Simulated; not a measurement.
# Ge2OK2Pb2, a composed functional: a self-consistent calculation at fixed positions

Program: an electronic-structure code (development build), plane waves with its own PAW datasets. The cell is a known structure type with other elements put in, then strained and with its atoms displaced. It was generated, and needn't be a real material.

## Input

Lengths are in Å, energies in eV and positions fractional. Keys for the starting density, mixing and convergence are left out.

```yaml
crystal:
  lattice:
    - [2.915406, 4.975564, -0.014816]
    - [-2.829769, 4.926121, -0.036446]
    - [0.029161, -0.0399, 7.840051]
  atoms:
    - { symbol: Ge, position: [0.03113, 0.986901, 0.269699] }
    - { symbol: Ge, position: [0.979692, 0.000307, 0.71573] }
    - { symbol: O, position: [0.996531, 0.021128, 0.505467] }
    - { symbol: K, position: [0.330604, 0.313634, 0.503577] }
    - { symbol: K, position: [0.655906, 0.672973, 0.508701] }
    - { symbol: Pb, position: [0.345586, 0.312454, 0.982755] }
    - { symbol: Pb, position: [0.662772, 0.670143, 0.005754] }
kpoints:
  mp_grid: { grid: [2, 2, 1], shift: [0, 0, 0] }
magnetization:
  spin_polarized: false
scf:
  occupations: { method: gaussian, width: 0.2029 }
hamiltonian:
  pseudopotentials: { kind: paw }
  xc:
    exchange: hjs_pbesol
    correlation: pbesol
    exx: { coeff: 0.269, omega: 0.239 }
basis:
  ecutwfc: 420
```

## Result

The hybrid ran on the mesh above. Its free energy and density were then corrected to a 4×4×3 mesh, by adding the change that a PBEsol run showed between the two meshes.

- Free energy: -35742.8221 eV per cell, -5106.1174 eV per atom (its zero depends on the PAW datasets)
- Valence electrons: 80
- k-points at the start of the run: 4
- Spin: not polarised

Electrons near each atom are the smooth valence density's integral over a sphere (radii in Å: Ge 1.40, O 0.95, K 1.40, Pb 1.40). The spheres may overlap, only waves up to 11 Å⁻¹ are summed, and the values aren't ionic charges.

| Atom | Electrons |
|---|---|
| Ge 1 | 12.85 |
| Ge 2 | 13.45 |
| O 3 | 5.85 |
| K 4 | 7.83 |
| K 5 | 7.83 |
| Pb 6 | 11.87 |
| Pb 7 | 11.87 |

Long-wave Fourier components of the smooth valence density, as its integral over the cell times exp(-iG·r), in electrons:

| h k l | d, Å | Re | Im |
|---|---|---|---|
| 0 0 1 | 7.840 | -0.80 | 1.50 |
| 1 0 0 | 5.006 | 10.0 | -0.69 |
| 1 1 0 | 4.950 | 10.3 | -1.42 |
| 0 1 0 | 4.932 | 14.0 | -0.53 |
| 1 0 1 | 4.222 | -15.6 | -0.08 |
| 1 0 -1 | 4.217 | -10.4 | 1.03 |
| 1 1 -1 | 4.205 | -8.55 | 1.35 |
| 0 1 -1 | 4.197 | -14.1 | 0.81 |
| 1 1 1 | 4.166 | -15.8 | 0.03 |
| 0 1 1 | 4.152 | -9.85 | -0.02 |
| 0 0 2 | 3.920 | 14.6 | -1.80 |
| 1 1 -2 | 3.089 | -25.9 | 0.77 |
| 1 0 2 | 3.088 | -24.0 | -1.30 |
| 0 1 -2 | 3.086 | -26.8 | 0.17 |

This state isn't known to be the ground state.
